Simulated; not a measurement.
# Pt4Dy2, PBE: a self-consistent calculation at fixed positions

Program: an electronic-structure code (development build), plane waves with its own PAW datasets. The cell is strained, with displaced atoms. It was generated, and needn't be a real material.

## Input

Lengths are in Å, energies in eV and positions fractional. Keys for the starting density, mixing and convergence are left out.

```yaml
crystal:
  lattice:
    - [0.050175, 3.692772, 3.833057]
    - [3.911642, -0.065266, 3.948498]
    - [3.851998, 3.748569, -0.005622]
  atoms:
    - { symbol: Pt, position: [0.605872, 0.638124, 0.632102] }
    - { symbol: Pt, position: [0.10467, 0.625966, 0.701827] }
    - { symbol: Pt, position: [0.641863, 0.704379, 0.02062] }
    - { symbol: Pt, position: [0.643075, 0.083307, 0.657877] }
    - { symbol: Dy, position: [0.992049, 0.958012, 0.017115] }
    - { symbol: Dy, position: [0.197413, 0.257984, 0.27291] }
kpoints:
  mp_grid: { grid: [4, 4, 4], shift: [0.5, 0.5, 0.5] }
magnetization:
  spin_polarized: false
scf:
  occupations: { method: fermi_dirac }
  lower_state_search: "off"
hamiltonian:
  pseudopotentials: { kind: paw }
  xc: pbe
basis:
  ecutwfc: 420
```

## Result

- Free energy: -71294.0346 eV per cell, -11882.3391 eV per atom (its zero depends on the PAW datasets)
- Energy extrapolated to zero smearing: -71293.2561 eV per cell
- Valence electrons: 112
- k-points at the start of the run: 32
- Spin: not polarised

Electrons near each atom are the smooth valence density's integral over a sphere (radii in Å: Pt 1.40, Dy 1.40). The spheres may overlap, only waves up to 11 Å⁻¹ are summed, and the values aren't ionic charges.

| Atom | Electrons |
|---|---|
| Pt 1 | 17.24 |
| Pt 2 | 17.62 |
| Pt 3 | 18.26 |
| Pt 4 | 17.82 |
| Dy 5 | 18.07 |
| Dy 6 | 17.97 |

Long-wave Fourier components of the smooth valence density, as its integral over the cell times exp(-iG·r), in electrons:

| h k l | d, Å | Re | Im |
|---|---|---|---|
| 0 1 0 | 4.517 | 3.58 | 15.9 |
| 0 0 1 | 4.428 | 5.88 | 16.6 |
| 1 1 1 | 4.415 | -9.56 | 3.14 |
| 1 0 0 | 4.342 | 3.23 | 7.93 |
| 1 1 0 | 3.891 | -10.6 | 2.60 |
| 0 1 1 | 3.856 | -10.5 | 6.59 |
| 1 0 1 | 3.752 | -5.03 | -5.59 |
| 1 2 1 | 2.778 | 21.1 | -2.60 |
| 0 1 -1 | 2.744 | 28.6 | 14.2 |
| 1 0 -1 | 2.701 | 26.2 | 10.8 |
| 1 -1 0 | 2.691 | 22.0 | 9.81 |
| 1 1 2 | 2.687 | 21.9 | -14.5 |
| 2 1 1 | 2.659 | 21.5 | 7.15 |
| 1 2 0 | 2.377 | 18.3 | 20.2 |

This state isn't known to be the ground state.
